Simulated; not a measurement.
# Ba3Pb2As4, PBE: a self-consistent calculation at fixed positions

Program: an electronic-structure code (development build), plane waves with its own PAW datasets. The cell is a known structure type with other elements put in, then strained and with its atoms displaced. It was generated, and needn't be a real material.

## Input

Lengths are in Å, energies in eV and positions fractional. Keys for the starting density, mixing and convergence are left out.

```yaml
crystal:
  lattice:
    - [0.00273, 4.699811, 0.002513]
    - [8.862936, -2.344771, 0.003236]
    - [2.973066, -0.001988, -6.946608]
  atoms:
    - { symbol: Ba, position: [0.211179, 0.316477, 0.477068] }
    - { symbol: Ba, position: [0.955169, 0.697109, 0.596514] }
    - { symbol: Ba, position: [0.953012, 0.043455, 0.014941] }
    - { symbol: Pb, position: [0.331105, 0.631889, 0.951038] }
    - { symbol: Pb, position: [0.667809, 0.358149, 0.026827] }
    - { symbol: As, position: [0.327286, 0.445157, 0.836248] }
    - { symbol: As, position: [0.741337, 0.626798, 0.176416] }
    - { symbol: As, position: [0.51692, 0.989334, 0.66249] }
    - { symbol: As, position: [0.549389, 0.018488, 0.331982] }
kpoints:
  mp_grid: { grid: [4, 3, 3], shift: [0.5, 0.0, 0.5] }
magnetization:
  spin_polarized: false
scf:
  occupations: { method: fermi_dirac }
  lower_state_search: "off"
hamiltonian:
  pseudopotentials: { kind: paw }
  xc: pbe
basis:
  ecutwfc: 420
```

## Result

- Free energy: -61086.5462 eV per cell, -6787.3940 eV per atom (its zero depends on the PAW datasets)
- Energy extrapolated to zero smearing: -61086.4856 eV per cell
- Valence electrons: 118
- k-points at the start of the run: 18
- Spin: not polarised

Electrons near each atom are the smooth valence density's integral over a sphere (radii in Å: Ba 1.40, Pb 1.40, As 1.40). The spheres may overlap, only waves up to 11 Å⁻¹ are summed, and the values aren't ionic charges.

| Atom | Electrons |
|---|---|
| Ba 1 | 7.34 |
| Ba 2 | 7.40 |
| Ba 3 | 7.39 |
| Pb 4 | 12.47 |
| Pb 5 | 12.35 |
| As 6 | 14.87 |
| As 7 | 14.03 |
| As 8 | 13.99 |
| As 9 | 14.04 |

Long-wave Fourier components of the smooth valence density, as its integral over the cell times exp(-iG·r), in electrons:

| h k l | d, Å | Re | Im |
|---|---|---|---|
| 0 1 0 | 8.151 | -9.54 | 2.19 |
| 0 0 1 | 6.948 | 16.5 | 3.46 |
| 0 1 1 | 6.759 | -26.6 | -5.14 |
| 1 0 0 | 4.518 | -28.0 | 4.21 |
| 1 -1 0 | 4.514 | -3.58 | 5.75 |
| 0 1 -1 | 4.488 | -27.8 | 5.26 |
| 0 2 1 | 4.337 | -12.8 | 1.06 |
| 0 2 0 | 4.075 | 26.3 | -7.78 |
| 1 -1 -1 | 3.991 | 28.4 | 3.99 |
| 1 0 1 | 3.989 | 23.4 | 0.24 |
| 0 1 2 | 3.776 | 1.27 | -13.2 |
| 1 0 -1 | 3.614 | -23.6 | 5.21 |
| 1 -1 1 | 3.609 | 0.16 | 0.23 |
| 1 1 1 | 3.558 | 19.6 | 3.74 |

This state isn't known to be the ground state.
